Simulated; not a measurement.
# Ti2Ge2Dy2, PBE: a self-consistent calculation at fixed positions

Program: an electronic-structure code (development build), plane waves with its own PAW datasets. The cell matches entry 1526898 of the Crystallography Open Database, at 1.035 times its volume per atom.

## Input

Lengths are in Å, energies in eV and positions fractional. Keys for the starting density, mixing and convergence are left out.

```yaml
crystal:
  lattice:
    - [4.080191, 0.0, 0.0]
    - [0.0, 4.080191, 0.0]
    - [0.0, 0.0, 7.693092]
  atoms:
    - { symbol: Ti, position: [0.75, 0.25, 0.0] }
    - { symbol: Ti, position: [0.25, 0.75, 0.0] }
    - { symbol: Ge, position: [0.25, 0.25, 0.259] }
    - { symbol: Ge, position: [0.75, 0.75, 0.741] }
    - { symbol: Dy, position: [0.25, 0.25, 0.656] }
    - { symbol: Dy, position: [0.75, 0.75, 0.344] }
kpoints:
  mp_grid: { grid: [5, 5, 3], shift: [0.5, 0.5, 0.0] }
magnetization:
  spin_polarized: false
scf:
  occupations: { method: fermi_dirac }
  lower_state_search: "off"
hamiltonian:
  pseudopotentials: { kind: paw }
  xc: pbe
basis:
  ecutwfc: 420
```

## Result

- Free energy: -34796.5916 eV per cell, -5799.4319 eV per atom (its zero depends on the PAW datasets)
- Energy extrapolated to zero smearing: -34795.7748 eV per cell
- Valence electrons: 92
- k-points at the start of the run: 12
- Spin: not polarised

Electrons near each atom are the smooth valence density's integral over a sphere (radii in Å: Ti 1.40, Ge 1.40, Dy 1.40). The spheres may overlap, only waves up to 11 Å⁻¹ are summed, and the values aren't ionic charges.

| Atom | Electrons |
|---|---|
| Ti 1 | 10.76 |
| Ti 2 | 10.76 |
| Ge 3 | 13.08 |
| Ge 4 | 13.08 |
| Dy 5 | 17.91 |
| Dy 6 | 17.91 |

Long-wave Fourier components of the smooth valence density, as its integral over the cell times exp(-iG·r), in electrons:

| h k l | d, Å | Re | Im |
|---|---|---|---|
| 0 0 1 | 7.693 | 0.09 | 0.00 |
| 0 0 2 | 3.846 | -15.9 | 0.00 |
| 0 1 1 | 3.605 | 2.28 | 0.00 |
| 0 1 -1 | 3.605 | -2.28 | 0.00 |
| 1 0 1 | 3.605 | 2.28 | 0.00 |
| 1 0 -1 | 3.605 | -2.28 | 0.00 |
| 1 1 0 | 2.885 | -29.6 | 0.00 |
| 1 -1 0 | 2.885 | 29.6 | 0.00 |
| 0 1 2 | 2.799 | -20.0 | 0.00 |
| 0 1 -2 | 2.799 | 20.0 | 0.00 |
| 1 0 2 | 2.799 | -20.0 | 0.00 |
| 1 0 -2 | 2.799 | 20.0 | 0.00 |
| 1 1 1 | 2.701 | 27.3 | 0.00 |
| 1 1 -1 | 2.701 | 27.3 | 0.00 |

This state isn't known to be the ground state.
